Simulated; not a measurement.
# S4Dy2, r2SCAN: a self-consistent calculation at fixed positions

Program: an electronic-structure code (development build), plane waves with its own PAW datasets. The cell is a known structure type with other elements put in, at an estimated volume. It was generated, and needn't be a real material.

## Input

Lengths are in Å, energies in eV and positions fractional. Keys for the starting density, mixing and convergence are left out.

```yaml
crystal:
  lattice:
    - [3.923144, 0.0, 0.0]
    - [0.0, 3.923144, 0.0]
    - [0.0, 0.0, 8.015818]
  atoms:
    - { symbol: S, position: [0.0, 0.0, 0.0], spin: 0.0 }
    - { symbol: S, position: [0.5, 0.5, 0.0], spin: 0.0 }
    - { symbol: S, position: [0.5, 0.0, 0.63], spin: 0.0 }
    - { symbol: S, position: [0.0, 0.5, 0.37], spin: 0.0 }
    - { symbol: Dy, position: [0.5, 0.0, 0.27], spin: 5.0 }
    - { symbol: Dy, position: [0.0, 0.5, 0.73], spin: 5.0 }
kpoints:
  mp_grid: { grid: [5, 5, 3], shift: [0.5, 0.5, 0.0] }
magnetization:
  spin_polarized: true
scf:
  occupations: { method: fermi_dirac }
hamiltonian:
  pseudopotentials: { kind: paw }
  xc: r2scan
basis:
  ecutwfc: 500
```

## Result

- Free energy: -24870.7875 eV per cell, -4145.1313 eV per atom (its zero depends on the PAW datasets)
- Energy extrapolated to zero smearing: -24870.7449 eV per cell
- Valence electrons: 64
- k-points at the start of the run: 38 (the crystal's symmetry wasn't imposed)
- Spin: collinear
- Total spin moment of the cell: about 9.8 μB

Electrons near each atom are the smooth valence density's integral over a sphere (radii in Å: S 1.32, Dy 1.40). The spheres may overlap, only waves up to 11 Å⁻¹ are summed, and the values aren't ionic charges. The spin moments are the program's own, from other spheres that don't overlap.

| Atom | Electrons | Spin moment, μB |
|---|---|---|
| S 1 | 5.21 | -0.01 |
| S 2 | 5.21 | -0.01 |
| S 3 | 5.40 | 0.00 |
| S 4 | 5.40 | 0.00 |
| Dy 5 | 17.64 | 4.88 |
| Dy 6 | 17.64 | 4.88 |

Long-wave Fourier components of the smooth valence density, as its integral over the cell times exp(-iG·r), in electrons:

| h k l | d, Å | Re | Im |
|---|---|---|---|
| 0 0 1 | 8.016 | -1.35 | 0.00 |
| 0 0 2 | 4.008 | -21.7 | 0.00 |
| 0 1 1 | 3.524 | 0.00 | -22.5 |
| 0 1 -1 | 3.524 | 0.00 | 22.5 |
| 1 0 1 | 3.524 | 0.00 | 22.5 |
| 1 0 -1 | 3.524 | 0.00 | -22.5 |
| 0 1 2 | 2.804 | 0.00 | 1.19 |
| 0 1 -2 | 2.804 | 0.00 | -1.19 |
| 1 0 2 | 2.804 | 0.00 | -1.19 |
| 1 0 -2 | 2.804 | 0.00 | 1.19 |
| 1 1 0 | 2.774 | -23.7 | 0.00 |
| 1 -1 0 | 2.774 | -23.7 | 0.00 |
| 0 0 3 | 2.672 | 15.6 | 0.00 |
| 1 1 1 | 2.622 | 9.60 | 0.00 |

This state isn't known to be the ground state. An open f shell has many self-consistent states, and a run often ends in a higher one.
